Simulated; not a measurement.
# PdPtF5, PBE: a self-consistent calculation at fixed positions

Program: an electronic-structure code (development build), plane waves with its own PAW datasets. The cell is a crystal's, with a point defect. It was generated, and needn't be a real material.

## Input

Lengths are in Å, energies in eV and positions fractional. Keys for the starting density, mixing and convergence are left out.

```yaml
crystal:
  lattice:
    - [5.139807, -0.016124, -0.010808]
    - [-2.583868, 4.448622, 0.015941]
    - [-0.000928, -2.948845, 4.835289]
  atoms:
    - { symbol: Pd, position: [0.99287, 0.970285, 0.993485] }
    - { symbol: Pt, position: [0.488629, 0.988592, 0.485388] }
    - { symbol: F, position: [0.274733, 0.175687, 0.74311] }
    - { symbol: F, position: [0.573528, 0.854439, 0.72793] }
    - { symbol: F, position: [0.904744, 0.476646, 0.738187] }
    - { symbol: F, position: [0.704248, 0.83756, 0.253258] }
    - { symbol: F, position: [0.086867, 0.515122, 0.240787] }
kpoints:
  mp_grid: { grid: [4, 5, 4], shift: [0.5, 0.0, 0.0] }
magnetization:
  spin_polarized: false
scf:
  occupations: { method: fermi_dirac }
  lower_state_search: "off"
hamiltonian:
  pseudopotentials: { kind: paw }
  xc: pbe
basis:
  ecutwfc: 420
```

## Result

- Free energy: -23530.5925 eV per cell, -3361.5132 eV per atom (its zero depends on the PAW datasets)
- Energy extrapolated to zero smearing: -23530.5112 eV per cell
- Valence electrons: 71
- k-points at the start of the run: 40
- Spin: not polarised

Electrons near each atom are the smooth valence density's integral over a sphere (radii in Å: Pd 1.40, Pt 1.40, F 0.96). The spheres may overlap, only waves up to 11 Å⁻¹ are summed, and the values aren't ionic charges.

| Atom | Electrons |
|---|---|
| Pd 1 | 16.87 |
| Pt 2 | 17.21 |
| F 3 | 6.65 |
| F 4 | 6.67 |
| F 5 | 6.65 |
| F 6 | 6.73 |
| F 7 | 6.64 |

Long-wave Fourier components of the smooth valence density, as its integral over the cell times exp(-iG·r), in electrons:

| h k l | d, Å | Re | Im |
|---|---|---|---|
| 0 0 1 | 4.842 | -0.81 | 5.66 |
| 1 -1 0 | 4.271 | -2.65 | 5.08 |
| 1 0 0 | 4.242 | 2.86 | 2.48 |
| 0 1 -1 | 4.241 | -7.57 | -1.48 |
| 0 1 0 | 3.797 | 23.2 | 7.59 |
| 1 -1 1 | 3.791 | 33.0 | -0.87 |
| 1 0 -1 | 3.788 | 24.1 | 3.88 |
| 1 -1 -1 | 2.825 | 14.4 | -3.05 |
| 1 0 1 | 2.808 | 23.6 | -2.17 |
| 0 1 -2 | 2.805 | 22.4 | -3.93 |
| 1 -2 1 | 2.572 | 8.01 | -0.67 |
| 2 -1 0 | 2.570 | 4.82 | -6.63 |
| 1 1 -1 | 2.558 | 8.87 | 7.11 |
| 0 1 1 | 2.437 | 6.12 | 2.95 |

This state isn't known to be the ground state.
